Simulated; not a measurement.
# PtCdN6C6, r2SCAN: a self-consistent calculation at fixed positions

Program: an electronic-structure code (development build), plane waves with its own PAW datasets. The cell is strained, with displaced atoms. It was generated, and needn't be a real material.

## Input

Lengths are in Å, energies in eV and positions fractional. Keys for the starting density, mixing and convergence are left out.

```yaml
crystal:
  lattice:
    - [-0.05337191, 5.31006067, 5.30192343]
    - [5.28952625, -0.06812734, 5.31667885]
    - [5.3200572, 5.35534704, -0.09865828]
  atoms:
    - { symbol: Pt, position: [0.99649933, 0.99768663, 0.00478008] }
    - { symbol: Cd, position: [0.49260913, 0.50060843, 0.50641363] }
    - { symbol: "N", position: [0.71653034, 0.71100644, 0.28289213] }
    - { symbol: "N", position: [0.28962491, 0.28184105, 0.7124301] }
    - { symbol: "N", position: [0.2873875, 0.71438333, 0.71424541] }
    - { symbol: "N", position: [0.71318297, 0.28706945, 0.28559937] }
    - { symbol: "N", position: [0.71242829, 0.29006188, 0.71412293] }
    - { symbol: "N", position: [0.28566925, 0.71530734, 0.29076456] }
    - { symbol: C, position: [0.81075579, 0.81232287, 0.19099155] }
    - { symbol: C, position: [0.18314122, 0.18757445, 0.81735463] }
    - { symbol: C, position: [0.18482217, 0.81553568, 0.81432451] }
    - { symbol: C, position: [0.81378281, 0.18235678, 0.18948646] }
    - { symbol: C, position: [0.81221059, 0.18691052, 0.8145336] }
    - { symbol: C, position: [0.18428002, 0.81305628, 0.1908189] }
kpoints:
  mp_grid: { grid: [3, 3, 3], shift: [0.0, 0.0, 0.0] }
magnetization:
  spin_polarized: false
scf:
  occupations: { method: fermi_dirac }
  lower_state_search: "off"
hamiltonian:
  pseudopotentials: { kind: paw }
  xc: r2scan
basis:
  ecutwfc: 500
```

## Result

- Free energy: -24616.4256 eV per cell, -1758.3161 eV per atom (its zero depends on the PAW datasets)
- Energy extrapolated to zero smearing: -24616.4256 eV per cell
- Valence electrons: 92
- k-points at the start of the run: 14
- Spin: not polarised

Electrons near each atom are the smooth valence density's integral over a sphere (radii in Å: Pt 1.40, Cd 1.40, N 1.02, C 1.06). The spheres may overlap, only waves up to 11 Å⁻¹ are summed, and the values aren't ionic charges.

| Atom | Electrons |
|---|---|
| Pt 1 | 17.94 |
| Cd 2 | 18.73 |
| N 3 | 5.63 |
| N 4 | 5.56 |
| N 5 | 5.57 |
| N 6 | 5.57 |
| N 7 | 5.56 |
| N 8 | 5.55 |
| C 9 | 5.18 |
| C 10 | 5.02 |
| C 11 | 5.07 |
| C 12 | 5.10 |
| C 13 | 5.04 |
| C 14 | 5.02 |

Long-wave Fourier components of the smooth valence density, as its integral over the cell times exp(-iG·r), in electrons:

| h k l | d, Å | Re | Im |
|---|---|---|---|
| 0 0 1 | 6.247 | -0.57 | 0.09 |
| 0 1 0 | 6.199 | -0.41 | 0.32 |
| 1 0 0 | 6.178 | -0.46 | -0.33 |
| 1 1 1 | 6.096 | -0.51 | 0.07 |
| 1 0 1 | 5.366 | 50.7 | -0.06 |
| 1 1 0 | 5.357 | 50.5 | 1.15 |
| 0 1 1 | 5.331 | 50.5 | -1.15 |
| 0 1 -1 | 3.832 | 19.6 | 0.98 |
| 1 0 -1 | 3.809 | 19.5 | 2.34 |
| 1 -1 0 | 3.790 | 19.7 | 0.41 |
| 1 1 2 | 3.773 | 19.5 | -0.33 |
| 2 1 1 | 3.752 | 19.5 | 1.15 |
| 1 2 1 | 3.749 | 19.5 | -0.34 |
| 1 1 -1 | 3.261 | -2.37 | -0.57 |

This state isn't known to be the ground state.
